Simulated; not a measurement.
# Ag2Tb, r2SCAN: a self-consistent calculation at fixed positions

Program: an electronic-structure code (development build), plane waves with its own PAW datasets. The cell matches entry 1509722 of the Crystallography Open Database, at 1.014 times its volume per atom.

## Input

Lengths are in Å, energies in eV and positions fractional. Keys for the starting density, mixing and convergence are left out.

```yaml
crystal:
  lattice:
    - [-1.86293205, 1.86293205, 4.64653123]
    - [1.86293205, -1.86293205, 4.64653123]
    - [1.86293205, 1.86293205, -4.64653123]
  atoms:
    - { symbol: Ag, position: [0.325, 0.325, 0.0] }
    - { symbol: Ag, position: [0.675, 0.675, 0.0] }
    - { symbol: Tb, position: [0.0, 0.0, 0.0] }
kpoints:
  mp_grid: { grid: [5, 5, 7], shift: [0.5, 0.5, 0.5] }
magnetization:
  spin_polarized: false
scf:
  occupations: { method: cold, width: 0.1892 }
hamiltonian:
  pseudopotentials: { kind: paw }
  xc: r2scan
basis:
  ecutwfc: 500
```

## Result

- Free energy: -25160.0046 eV per cell, -8386.6682 eV per atom (its zero depends on the PAW datasets)
- Energy extrapolated to zero smearing: -25159.9944 eV per cell
- Valence electrons: 57
- k-points at the start of the run: 88 (the crystal's symmetry wasn't imposed)
- Spin: not polarised

Electrons near each atom are the smooth valence density's integral over a sphere (radii in Å: Ag 1.40, Tb 1.40). The spheres may overlap, only waves up to 11 Å⁻¹ are summed, and the values aren't ionic charges.

| Atom | Electrons |
|---|---|
| Ag 1 | 18.14 |
| Ag 2 | 18.14 |
| Tb 3 | 16.80 |

Long-wave Fourier components of the smooth valence density, as its integral over the cell times exp(-iG·r), in electrons:

| h k l | d, Å | Re | Im |
|---|---|---|---|
| 1 1 -1 | 4.646 | -3.72 | 0.00 |
| 0 1 0 | 3.458 | 0.13 | 0.00 |
| 0 1 -1 | 3.458 | 0.12 | 0.00 |
| 1 0 0 | 3.458 | 0.12 | 0.00 |
| 1 0 -1 | 3.458 | 0.13 | 0.00 |
| 0 0 1 | 2.635 | 33.1 | 0.00 |
| 1 -1 0 | 2.635 | 33.1 | 0.00 |
| 1 2 -2 | 2.382 | 29.8 | 0.00 |
| 1 2 -1 | 2.382 | 29.8 | 0.00 |
| 2 1 -2 | 2.382 | 29.8 | 0.00 |
| 2 1 -1 | 2.382 | 29.8 | 0.00 |
| 2 2 -2 | 2.323 | 2.98 | 0.00 |
| 0 2 -1 | 2.292 | -2.42 | 0.00 |
| 1 1 0 | 2.292 | -2.42 | 0.00 |

This state isn't known to be the ground state.
